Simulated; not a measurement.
# Pd2Sb4, r2SCAN: a self-consistent calculation at fixed positions

Program: an electronic-structure code (development build), plane waves with its own PAW datasets. The cell is disordered. It was generated, and needn't be a real material.

## Input

Lengths are in Å, energies in eV and positions fractional. Keys for the starting density, mixing and convergence are left out.

```yaml
crystal:
  lattice:
    - [6.270944, 1.279318, 0.522262]
    - [0.661068, 4.471142, -1.493895]
    - [0.367279, -0.537331, 5.363203]
  atoms:
    - { symbol: Pd, position: [0.25104, 0.57949, 0.257305] }
    - { symbol: Pd, position: [0.928605, 0.448253, 0.943411] }
    - { symbol: Sb, position: [0.653843, 0.054225, 0.799945] }
    - { symbol: Sb, position: [0.296514, 0.785852, 0.822302] }
    - { symbol: Sb, position: [0.925246, 0.212812, 0.361987] }
    - { symbol: Sb, position: [0.506891, 0.997777, 0.303234] }
kpoints:
  mp_grid: { grid: [3, 5, 4], shift: [0.5, 0.0, 0.0] }
magnetization:
  spin_polarized: false
scf:
  occupations: { method: fermi_dirac, width: 0.0168 }
  lower_state_search: "off"
hamiltonian:
  pseudopotentials: { kind: paw }
  xc: r2scan
basis:
  ecutwfc: 500
```

## Result

- Free energy: -39967.4734 eV per cell, -6661.2456 eV per atom (its zero depends on the PAW datasets)
- Energy extrapolated to zero smearing: -39967.4731 eV per cell
- Valence electrons: 96
- k-points at the start of the run: 31
- Spin: not polarised

Electrons near each atom are the smooth valence density's integral over a sphere (radii in Å: Pd 1.40, Sb 1.40). The spheres may overlap, only waves up to 11 Å⁻¹ are summed, and the values aren't ionic charges.

| Atom | Electrons |
|---|---|
| Pd 1 | 17.23 |
| Pd 2 | 17.18 |
| Sb 3 | 13.06 |
| Sb 4 | 13.03 |
| Sb 5 | 13.02 |
| Sb 6 | 13.09 |

Long-wave Fourier components of the smooth valence density, as its integral over the cell times exp(-iG·r), in electrons:

| h k l | d, Å | Re | Im |
|---|---|---|---|
| 1 0 0 | 5.887 | 2.05 | -4.42 |
| 0 0 1 | 4.765 | 10.7 | -8.10 |
| 1 0 1 | 4.344 | -5.39 | -0.12 |
| 0 1 -1 | 4.161 | -7.28 | -1.66 |
| 1 1 0 | 4.152 | -0.45 | -0.42 |
| 0 1 0 | 4.041 | 0.33 | -1.22 |
| 1 1 -1 | 3.665 | -11.5 | -3.79 |
| 1 0 -1 | 3.283 | 15.2 | 2.25 |
| 1 -1 1 | 3.182 | -0.12 | -9.43 |
| 2 1 0 | 2.982 | 11.0 | -33.5 |
| 2 0 0 | 2.944 | -0.86 | 12.1 |
| 2 0 1 | 2.891 | 2.00 | -3.74 |
| 1 -1 0 | 2.861 | -42.2 | 22.8 |
| 1 1 1 | 2.777 | -2.08 | -2.93 |

This state isn't known to be the ground state.
